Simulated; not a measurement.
# MgRh6As4, PBE: a self-consistent calculation at fixed positions

Program: an electronic-structure code (development build), plane waves with its own PAW datasets. The cell is strained, with displaced atoms. It was generated, and needn't be a real material.

## Input

Lengths are in Å, energies in eV and positions fractional. Keys for the starting density, mixing and convergence are left out.

```yaml
crystal:
  lattice:
    - [3.681126, 6.419492, 0.097808]
    - [-3.733609, 6.449793, 0.079273]
    - [0.009208, 0.050788, 3.652791]
  atoms:
    - { symbol: Mg, position: [0.985748, 0.95386, 0.943865] }
    - { symbol: Rh, position: [0.447806, 0.953389, 0.967841] }
    - { symbol: Rh, position: [0.965284, 0.570117, 0.950697] }
    - { symbol: Rh, position: [0.551256, 0.48524, 0.967681] }
    - { symbol: Rh, position: [0.179128, 0.664488, 0.497782] }
    - { symbol: Rh, position: [0.642527, 0.232644, 0.484405] }
    - { symbol: Rh, position: [0.194066, 0.155982, 0.449448] }
    - { symbol: As, position: [0.372047, 0.313598, 0.015233] }
    - { symbol: As, position: [0.77275, 0.406486, 0.503025] }
    - { symbol: As, position: [0.355432, 0.818692, 0.407205] }
    - { symbol: As, position: [0.801874, 0.779742, 0.469397] }
kpoints:
  mp_grid: { grid: [3, 3, 5], shift: [0.0, 0.5, 0.5] }
magnetization:
  spin_polarized: false
scf:
  occupations: { method: fermi_dirac }
  lower_state_search: "off"
hamiltonian:
  pseudopotentials: { kind: paw }
  xc: pbe
basis:
  ecutwfc: 420
```

## Result

- Free energy: -59763.3601 eV per cell, -5433.0327 eV per atom (its zero depends on the PAW datasets)
- Energy extrapolated to zero smearing: -59763.2588 eV per cell
- Valence electrons: 172
- k-points at the start of the run: 23
- Spin: not polarised

Electrons near each atom are the smooth valence density's integral over a sphere (radii in Å: Mg 1.40, Rh 1.40, As 1.40). The spheres may overlap, only waves up to 11 Å⁻¹ are summed, and the values aren't ionic charges.

| Atom | Electrons |
|---|---|
| Mg 1 | 9.01 |
| Rh 2 | 16.68 |
| Rh 3 | 16.47 |
| Rh 4 | 16.90 |
| Rh 5 | 16.65 |
| Rh 6 | 17.04 |
| Rh 7 | 16.52 |
| As 8 | 14.48 |
| As 9 | 15.28 |
| As 10 | 15.25 |
| As 11 | 14.43 |

Long-wave Fourier components of the smooth valence density, as its integral over the cell times exp(-iG·r), in electrons:

| h k l | d, Å | Re | Im |
|---|---|---|---|
| 0 1 0 | 6.447 | -11.7 | 2.98 |
| 1 1 0 | 6.433 | 1.22 | 0.34 |
| 1 0 0 | 6.401 | -14.1 | -6.39 |
| 1 2 0 | 3.726 | -13.8 | -20.2 |
| 1 -1 0 | 3.707 | -11.0 | -34.7 |
| 2 1 0 | 3.699 | -19.1 | 17.1 |
| 0 0 1 | 3.652 | -13.6 | -3.03 |
| 0 2 0 | 3.224 | -6.85 | 9.71 |
| 2 2 0 | 3.216 | 7.10 | 5.37 |
| 1 1 1 | 3.214 | -19.0 | 9.15 |
| 2 0 0 | 3.201 | -4.21 | 8.86 |
| 1 0 1 | 3.197 | -19.0 | -1.65 |
| 0 1 1 | 3.190 | -6.17 | -8.04 |
| 0 1 -1 | 3.165 | -5.78 | 2.75 |

This state isn't known to be the ground state.
